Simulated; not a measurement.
# Pr2C2O6, r2SCAN +U: a self-consistent calculation at fixed positions

Program: an electronic-structure code (development build), plane waves with its own PAW datasets. The cell is a known structure type with other elements put in, then strained and with its atoms displaced. It was generated, and needn't be a real material.

## Input

Lengths are in Å, energies in eV and positions fractional. Keys for the starting density, mixing and convergence are left out.

```yaml
crystal:
  lattice:
    - [5.39076, -0.087236, 0.10041]
    - [-2.770928, 4.593232, 0.038633]
    - [-2.610816, 1.672277, 5.570739]
  atoms:
    - { symbol: Pr, position: [0.988727, 0.982465, 0.006434], spin: 2.0 }
    - { symbol: Pr, position: [0.509824, 0.502997, 0.50213], spin: 2.0 }
    - { symbol: C, position: [0.243925, 0.742684, 0.746277] }
    - { symbol: C, position: [0.751938, 0.252183, 0.245401] }
    - { symbol: O, position: [0.523786, 0.743839, 0.749648] }
    - { symbol: O, position: [0.248898, 0.018742, 0.744666] }
    - { symbol: O, position: [0.983458, 0.488384, 0.751823] }
    - { symbol: O, position: [0.482389, 0.249078, 0.247815] }
    - { symbol: O, position: [0.756253, 0.986671, 0.247437] }
    - { symbol: O, position: [0.02145, 0.520877, 0.252985] }
kpoints:
  mp_grid: { grid: [4, 4, 3], shift: [0.0, 0.0, 0.0] }
magnetization:
  spin_polarized: true
scf:
  occupations: { method: fermi_dirac }
hamiltonian:
  pseudopotentials: { kind: paw }
  xc: r2scan
  hubbard:
    projectors: all-electron-ortho-atomic
    sites: [{ species: Pr, l: f, u_eff: 3.17 }]
    double_counting: amf
basis:
  ecutwfc: 500
```

## Result

- Free energy: -17820.8422 eV per cell, -1782.0842 eV per atom (its zero depends on the PAW datasets)
- Energy extrapolated to zero smearing: -17820.7860 eV per cell
- Valence electrons: 70
- k-points at the start of the run: 26
- Spin: collinear
- Total spin moment of the cell: about 6.0 μB

Electrons near each atom are the smooth valence density's integral over a sphere (radii in Å: Pr 1.40, C 1.06, O 0.95). The spheres may overlap, only waves up to 11 Å⁻¹ are summed, and the values aren't ionic charges. The spin moments are the program's own, from other spheres that don't overlap.

| Atom | Electrons | Spin moment, μB |
|---|---|---|
| Pr 1 | 10.50 | 2.23 |
| Pr 2 | 10.50 | 2.20 |
| C 3 | 4.65 | 0.20 |
| C 4 | 4.63 | 0.23 |
| O 5 | 5.76 | 0.01 |
| O 6 | 5.80 | 0.00 |
| O 7 | 5.92 | 0.02 |
| O 8 | 5.79 | 0.02 |
| O 9 | 5.85 | 0.01 |
| O 10 | 5.86 | 0.01 |

Long-wave Fourier components of the smooth valence density, as its integral over the cell times exp(-iG·r), in electrons:

| h k l | d, Å | Re | Im |
|---|---|---|---|
| 0 0 1 | 5.585 | -0.05 | -0.27 |
| 1 -1 -1 | 4.513 | -0.16 | -0.03 |
| 1 0 0 | 4.466 | 0.36 | 1.16 |
| 0 1 0 | 4.342 | -0.35 | 1.19 |
| 1 -1 0 | 4.125 | 3.01 | -0.87 |
| 0 1 1 | 4.064 | 2.15 | -0.28 |
| 1 0 -1 | 3.922 | 2.34 | 0.96 |
| 1 0 1 | 3.172 | 23.4 | 0.04 |
| 1 -1 -2 | 3.108 | 23.1 | 0.42 |
| 0 1 -1 | 3.020 | 22.7 | 0.96 |
| 0 0 2 | 2.792 | -18.8 | -1.07 |
| 0 1 2 | 2.751 | 0.12 | -0.39 |
| 1 -1 1 | 2.747 | 0.21 | 0.37 |
| 2 -1 -1 | 2.693 | 3.00 | 0.44 |

This state isn't known to be the ground state. An open f shell has many self-consistent states, and a run often ends in a higher one.
